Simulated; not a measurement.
# F8Sc2Li2, a composed functional: a self-consistent calculation at fixed positions

Program: an electronic-structure code (development build), plane waves with its own PAW datasets. The cell is strained, with displaced atoms. It was generated, and needn't be a real material.

## Input

Lengths are in Å, energies in eV and positions fractional. Keys for the starting density, mixing and convergence are left out.

```yaml
crystal:
  lattice:
    - [0.000411, 4.96146, 0.000683]
    - [4.96748, 0.000411, 0.000751]
    - [2.483186, 2.480245, -5.021728]
  atoms:
    - { symbol: F, position: [0.106538, 0.346064, 0.921349] }
    - { symbol: F, position: [0.812859, 0.93351, 0.403232] }
    - { symbol: F, position: [0.510672, 0.747508, 0.890794] }
    - { symbol: F, position: [0.20262, 0.551948, 0.444101] }
    - { symbol: F, position: [0.86128, 0.609414, 0.104744] }
    - { symbol: F, position: [0.196254, 0.025443, 0.54009] }
    - { symbol: F, position: [0.513471, 0.281622, 0.04537] }
    - { symbol: F, position: [0.673696, 0.334365, 0.628242] }
    - { symbol: Sc, position: [0.902552, 0.578519, 0.727675] }
    - { symbol: Sc, position: [0.146544, 0.399728, 0.234746] }
    - { symbol: Li, position: [0.32652, 0.092731, 0.748601] }
    - { symbol: Li, position: [0.615508, 0.814655, 0.300625] }
kpoints:
  mp_grid: { grid: [4, 4, 4], shift: [0.0, 0.0, 0.5] }
magnetization:
  spin_polarized: false
scf:
  occupations: { method: fermi_dirac }
  lower_state_search: "off"
hamiltonian:
  pseudopotentials: { kind: paw }
  xc: { exchange: r2scan, correlation: pbe }
basis:
  ecutwfc: 500
```

## Result

- Free energy: -11190.0480 eV per cell, -932.5040 eV per atom (its zero depends on the PAW datasets)
- Energy extrapolated to zero smearing: -11190.0480 eV per cell
- Valence electrons: 84
- k-points at the start of the run: 32
- Spin: not polarised

Electrons near each atom are the smooth valence density's integral over a sphere (radii in Å: F 0.96, Sc 1.40, Li 1.40). The spheres may overlap, only waves up to 11 Å⁻¹ are summed, and the values aren't ionic charges.

| Atom | Electrons |
|---|---|
| F 1 | 6.86 |
| F 2 | 6.81 |
| F 3 | 6.80 |
| F 4 | 6.93 |
| F 5 | 6.82 |
| F 6 | 6.81 |
| F 7 | 6.84 |
| F 8 | 6.80 |
| Sc 9 | 10.34 |
| Sc 10 | 10.24 |
| Li 11 | 4.01 |
| Li 12 | 4.36 |

Long-wave Fourier components of the smooth valence density, as its integral over the cell times exp(-iG·r), in electrons:

| h k l | d, Å | Re | Im |
|---|---|---|---|
| 0 0 1 | 5.022 | -1.20 | 1.88 |
| 0 1 0 | 4.453 | -17.7 | -3.11 |
| 0 1 1 | 4.452 | -11.1 | -3.30 |
| 1 0 0 | 4.449 | 8.45 | -0.73 |
| 1 0 1 | 4.448 | -11.1 | -1.66 |
| 1 1 1 | 3.511 | 3.12 | -0.94 |
| 1 -1 0 | 3.510 | -0.39 | -0.77 |
| 1 1 0 | 2.878 | -17.9 | 1.84 |
| 1 -1 1 | 2.877 | 12.6 | -4.29 |
| 1 -1 -1 | 2.877 | -11.4 | 6.18 |
| 1 1 2 | 2.877 | 9.63 | -0.39 |
| 0 1 -1 | 2.777 | -10.5 | -2.71 |
| 0 1 2 | 2.776 | -3.68 | 3.14 |
| 1 0 -1 | 2.776 | -3.60 | 5.43 |

This state isn't known to be the ground state.
